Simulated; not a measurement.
# Ba2Si2In2, PBEsol with spin-orbit coupling: a self-consistent calculation at fixed positions

Program: an electronic-structure code (development build), plane waves with its own PAW datasets. The cell is a known structure type with other elements put in, then strained and with its atoms displaced. It was generated, and needn't be a real material.

## Input

Lengths are in Å, energies in eV and positions fractional. Keys for the starting density, mixing and convergence are left out.

```yaml
crystal:
  lattice:
    - [2.292039, 3.983186, -0.001463]
    - [-2.290889, 3.982522, -0.005468]
    - [0.008839, -0.008831, 10.13663]
  atoms:
    - { symbol: Ba, position: [0.951221, 0.034812, 0.975571] }
    - { symbol: Ba, position: [0.929516, 0.073097, 0.499033] }
    - { symbol: Si, position: [0.278351, 0.384268, 0.25024] }
    - { symbol: Si, position: [0.741236, 0.566814, 0.762268] }
    - { symbol: In, position: [0.359607, 0.355772, 0.721145] }
    - { symbol: In, position: [0.74942, 0.609839, 0.250589] }
kpoints:
  mp_grid: { grid: [5, 5, 2], shift: [0.0, 0.0, 0.0] }
magnetization:
  noncollinear: true
  spin_orbit: true
scf:
  occupations: { method: gaussian, width: 0.0502 }
hamiltonian:
  pseudopotentials: { kind: paw_fr }
  xc: pbesol
basis:
  ecutwfc: 420
```

## Result

- Free energy: -24031.8962 eV per cell, -4005.3160 eV per atom (its zero depends on the PAW datasets)
- Energy extrapolated to zero smearing: -24031.8932 eV per cell
- Valence electrons: 54
- k-points at the start of the run: 26
- Spin: spinor wavefunctions, with every site's spin moment under 0.01 μB

Electrons near each atom are the smooth valence density's integral over a sphere (radii in Å: Ba 1.40, Si 1.40, In 1.40). The spheres may overlap, only waves up to 11 Å⁻¹ are summed, and the values aren't ionic charges.

| Atom | Electrons |
|---|---|
| Ba 1 | 7.38 |
| Ba 2 | 7.39 |
| Si 3 | 3.42 |
| Si 4 | 3.27 |
| In 5 | 11.67 |
| In 6 | 11.77 |

Long-wave Fourier components of the smooth valence density, as its integral over the cell times exp(-iG·r), in electrons:

| h k l | d, Å | Re | Im |
|---|---|---|---|
| 0 0 1 | 10.137 | -2.11 | 1.11 |
| 0 0 2 | 5.068 | -12.8 | -1.17 |
| 1 1 0 | 3.983 | 0.61 | 2.08 |
| 1 0 0 | 3.973 | 3.19 | 5.89 |
| 0 1 0 | 3.972 | -6.60 | -5.35 |
| 1 1 -1 | 3.709 | 12.6 | -5.96 |
| 1 1 1 | 3.705 | -12.0 | 3.52 |
| 0 1 -1 | 3.701 | -9.63 | 0.61 |
| 1 0 1 | 3.700 | 13.1 | -3.93 |
| 1 0 -1 | 3.698 | -10.6 | 5.46 |
| 0 1 1 | 3.695 | 12.0 | 4.24 |
| 0 0 3 | 3.379 | 3.62 | 3.08 |
| 1 1 -2 | 3.134 | 11.9 | -2.36 |
| 0 1 -2 | 3.130 | 21.2 | -3.84 |

This state isn't known to be the ground state.
